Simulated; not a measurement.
# Br4Tl2S4, PBE: a self-consistent calculation at fixed positions

Program: an electronic-structure code (development build), plane waves with its own PAW datasets. The cell is a known structure type with other elements put in, at an estimated volume. It was generated, and needn't be a real material.

## Input

Lengths are in Å, energies in eV and positions fractional. Keys for the starting density, mixing and convergence are left out.

```yaml
crystal:
  lattice:
    - [6.719276, 0.0, 0.0]
    - [3.359638, -5.935289, 0.0]
    - [2.574153, 0.0, -6.684962]
  atoms:
    - { symbol: Br, position: [0.4291, 0.5846, 0.2347] }
    - { symbol: Br, position: [0.9863, 0.5846, 0.7653] }
    - { symbol: Br, position: [0.5709, 0.4154, 0.7653] }
    - { symbol: Br, position: [0.0137, 0.4154, 0.2347] }
    - { symbol: Tl, position: [0.1295, 0.741, 0.0] }
    - { symbol: Tl, position: [0.8705, 0.259, 0.0] }
    - { symbol: S, position: [0.8532, 0.0, 0.3242] }
    - { symbol: S, position: [0.1468, 0.0, 0.6758] }
    - { symbol: S, position: [0.6559, 0.0, 0.1477] }
    - { symbol: S, position: [0.3441, 0.0, 0.8523] }
kpoints:
  mp_grid: { grid: [3, 3, 3], shift: [0.0, 0.5, 0.0] }
magnetization:
  spin_polarized: false
scf:
  occupations: { method: fermi_dirac }
  lower_state_search: "off"
hamiltonian:
  pseudopotentials: { kind: paw }
  xc: pbe
basis:
  ecutwfc: 420
```

## Result

- Free energy: -37626.1510 eV per cell, -3762.6151 eV per atom (its zero depends on the PAW datasets)
- Energy extrapolated to zero smearing: -37625.9793 eV per cell
- Valence electrons: 78
- k-points at the start of the run: 10
- Spin: not polarised

Electrons near each atom are the smooth valence density's integral over a sphere (radii in Å: Br 1.40, Tl 1.40, S 1.32). The spheres may overlap, only waves up to 11 Å⁻¹ are summed, and the values aren't ionic charges.

| Atom | Electrons |
|---|---|
| Br 1 | 6.03 |
| Br 2 | 6.03 |
| Br 3 | 6.03 |
| Br 4 | 6.03 |
| Tl 5 | 11.30 |
| Tl 6 | 11.30 |
| S 7 | 5.25 |
| S 8 | 5.25 |
| S 9 | 5.25 |
| S 10 | 5.25 |

Long-wave Fourier components of the smooth valence density, as its integral over the cell times exp(-iG·r), in electrons:

| h k l | d, Å | Re | Im |
|---|---|---|---|
| 0 0 1 | 6.685 | 25.9 | 0.00 |
| 0 1 0 | 5.935 | -1.43 | 0.00 |
| 1 0 0 | 5.545 | 15.7 | 0.00 |
| 1 1 0 | 5.545 | 15.7 | 0.00 |
| 1 0 1 | 5.146 | 15.5 | 0.00 |
| 1 1 1 | 5.146 | 15.5 | 0.00 |
| 0 1 1 | 4.438 | -1.31 | 0.00 |
| 0 1 -1 | 4.438 | -1.31 | 0.00 |
| 1 0 -1 | 3.725 | 2.14 | 0.00 |
| 1 1 -1 | 3.725 | 2.14 | 0.00 |
| 1 0 2 | 3.376 | 8.98 | 0.00 |
| 1 1 2 | 3.376 | 8.98 | 0.00 |
| 1 2 0 | 3.346 | -12.9 | 0.00 |
| 1 -1 0 | 3.346 | -12.9 | 0.00 |

This state isn't known to be the ground state.
